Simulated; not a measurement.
# O8RbTe4, r2SCAN: a self-consistent calculation at fixed positions

Program: an electronic-structure code (development build), plane waves with its own PAW datasets. The cell is a known structure type with other elements put in, at an estimated volume. It was generated, and needn't be a real material.

## Input

Lengths are in Å, energies in eV and positions fractional. Keys for the starting density, mixing and convergence are left out.

```yaml
crystal:
  lattice:
    - [0.0, 3.368172, 0.0]
    - [0.050911, -1.684086, 7.930516]
    - [7.981427, -1.684086, 0.0]
  atoms:
    - { symbol: O, position: [0.162, 0.623, 0.701] }
    - { symbol: O, position: [0.838, 0.377, 0.299] }
    - { symbol: O, position: [0.153, 0.358, 0.948] }
    - { symbol: O, position: [0.847, 0.642, 0.052] }
    - { symbol: Rb, position: [0.5, 0.0, 0.0] }
    - { symbol: O, position: [0.54, 0.701, 0.379] }
    - { symbol: O, position: [0.46, 0.299, 0.621] }
    - { symbol: Te, position: [0.163, 0.816, 0.51] }
    - { symbol: Te, position: [0.837, 0.184, 0.49] }
    - { symbol: O, position: [0.205, 0.051, 0.359] }
    - { symbol: O, position: [0.795, 0.949, 0.641] }
    - { symbol: Te, position: [0.347, 0.511, 0.183] }
    - { symbol: Te, position: [0.653, 0.489, 0.817] }
kpoints:
  mp_grid: { grid: [6, 3, 3], shift: [0.5, 0.5, 0.5] }
magnetization:
  spin_polarized: false
scf:
  occupations: { method: gaussian, width: 0.2262 }
  lower_state_search: "off"
hamiltonian:
  pseudopotentials: { kind: paw }
  xc: r2scan
basis:
  ecutwfc: 500
```

## Result

- Free energy: -35794.4819 eV per cell, -2753.4217 eV per atom (its zero depends on the PAW datasets)
- Energy extrapolated to zero smearing: -35794.4529 eV per cell
- Valence electrons: 121
- k-points at the start of the run: 27
- Spin: not polarised

Electrons near each atom are the smooth valence density's integral over a sphere (radii in Å: O 0.95, Rb 1.40, Te 1.40). The spheres may overlap, only waves up to 11 Å⁻¹ are summed, and the values aren't ionic charges.

| Atom | Electrons |
|---|---|
| O 1 | 5.68 |
| O 2 | 5.68 |
| O 3 | 5.64 |
| O 4 | 5.64 |
| Rb 5 | 7.44 |
| O 6 | 5.68 |
| O 7 | 5.68 |
| Te 8 | 14.00 |
| Te 9 | 14.00 |
| O 10 | 5.65 |
| O 11 | 5.65 |
| Te 12 | 13.98 |
| Te 13 | 13.98 |

Long-wave Fourier components of the smooth valence density, as its integral over the cell times exp(-iG·r), in electrons:

| h k l | d, Å | Re | Im |
|---|---|---|---|
| 0 0 1 | 7.981 | -17.5 | 0.00 |
| 0 1 0 | 7.931 | -17.5 | 0.00 |
| 0 1 1 | 5.644 | -22.8 | 0.00 |
| 0 1 -1 | 5.608 | -23.0 | 0.00 |
| 0 0 2 | 3.991 | 11.0 | 0.00 |
| 0 2 0 | 3.965 | 10.4 | 0.00 |
| 0 1 2 | 3.574 | 31.8 | 0.00 |
| 0 2 1 | 3.560 | 20.4 | 0.00 |
| 0 1 -2 | 3.556 | 20.1 | 0.00 |
| 0 2 -1 | 3.542 | 31.8 | 0.00 |
| 1 0 0 | 3.228 | -1.73 | 0.00 |
| 1 -1 -1 | 3.228 | -1.73 | 0.00 |
| 1 0 -1 | 3.226 | -1.83 | 0.00 |
| 1 -1 0 | 3.226 | -1.83 | 0.00 |

This state isn't known to be the ground state.
